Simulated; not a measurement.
# PdO2Ag2, a composed functional: a self-consistent calculation at fixed positions

Program: an electronic-structure code (development build), plane waves with its own PAW datasets. The cell matches entry 1509691 of the Crystallography Open Database, at 0.976 times its volume per atom.

## Input

Lengths are in Å, energies in eV and positions fractional. Keys for the starting density, mixing and convergence are left out.

```yaml
crystal:
  lattice:
    - [0.0, 2.983998, 0.0]
    - [4.518832, 0.0, 0.0]
    - [2.259416, 1.491999, -4.909296]
  atoms:
    - { symbol: Pd, position: [0.0, 0.0, 0.0] }
    - { symbol: O, position: [0.3627, 0.8627, 0.2746] }
    - { symbol: O, position: [0.6373, 0.1373, 0.7254] }
    - { symbol: Ag, position: [0.35758, 0.35758, 0.28484] }
    - { symbol: Ag, position: [0.64242, 0.64242, 0.71516] }
kpoints:
  mp_grid: { grid: [6, 5, 4], shift: [0.5, 0.5, 0.5] }
magnetization:
  spin_polarized: false
scf:
  occupations: { method: cold, width: 0.1207 }
  lower_state_search: "off"
hamiltonian:
  pseudopotentials: { kind: paw }
  xc: { exchange: r2scan, correlation: pbe }
basis:
  ecutwfc: 500
```

## Result

- Free energy: -23326.2063 eV per cell, -4665.2413 eV per atom (its zero depends on the PAW datasets)
- Energy extrapolated to zero smearing: -23326.2063 eV per cell
- Valence electrons: 68
- k-points at the start of the run: 60
- Spin: not polarised

Electrons near each atom are the smooth valence density's integral over a sphere (radii in Å: Pd 1.40, O 0.95, Ag 1.40). The spheres may overlap, only waves up to 11 Å⁻¹ are summed, and the values aren't ionic charges.

| Atom | Electrons |
|---|---|
| Pd 1 | 17.72 |
| O 2 | 5.68 |
| O 3 | 5.68 |
| Ag 4 | 18.02 |
| Ag 5 | 18.02 |

Long-wave Fourier components of the smooth valence density, as its integral over the cell times exp(-iG·r), in electrons:

| h k l | d, Å | Re | Im |
|---|---|---|---|
| 0 0 1 | 4.909 | 6.42 | 0.00 |
| 0 1 0 | 4.105 | 1.74 | 0.00 |
| 0 1 1 | 4.105 | 1.74 | 0.00 |
| 1 0 0 | 2.855 | -9.68 | 0.00 |
| 1 0 1 | 2.855 | -9.68 | 0.00 |
| 0 1 2 | 2.651 | 24.1 | 0.00 |
| 0 1 -1 | 2.651 | 24.1 | 0.00 |
| 1 1 1 | 2.490 | 23.8 | 0.00 |
| 1 -1 0 | 2.490 | 23.8 | 0.00 |
| 0 0 2 | 2.455 | -16.9 | 0.00 |
| 0 2 1 | 2.259 | 35.3 | 0.00 |
| 1 1 0 | 2.221 | 5.54 | 0.00 |
| 1 1 2 | 2.221 | 5.54 | 0.00 |
| 1 -1 1 | 2.221 | 5.54 | 0.00 |

This state isn't known to be the ground state.
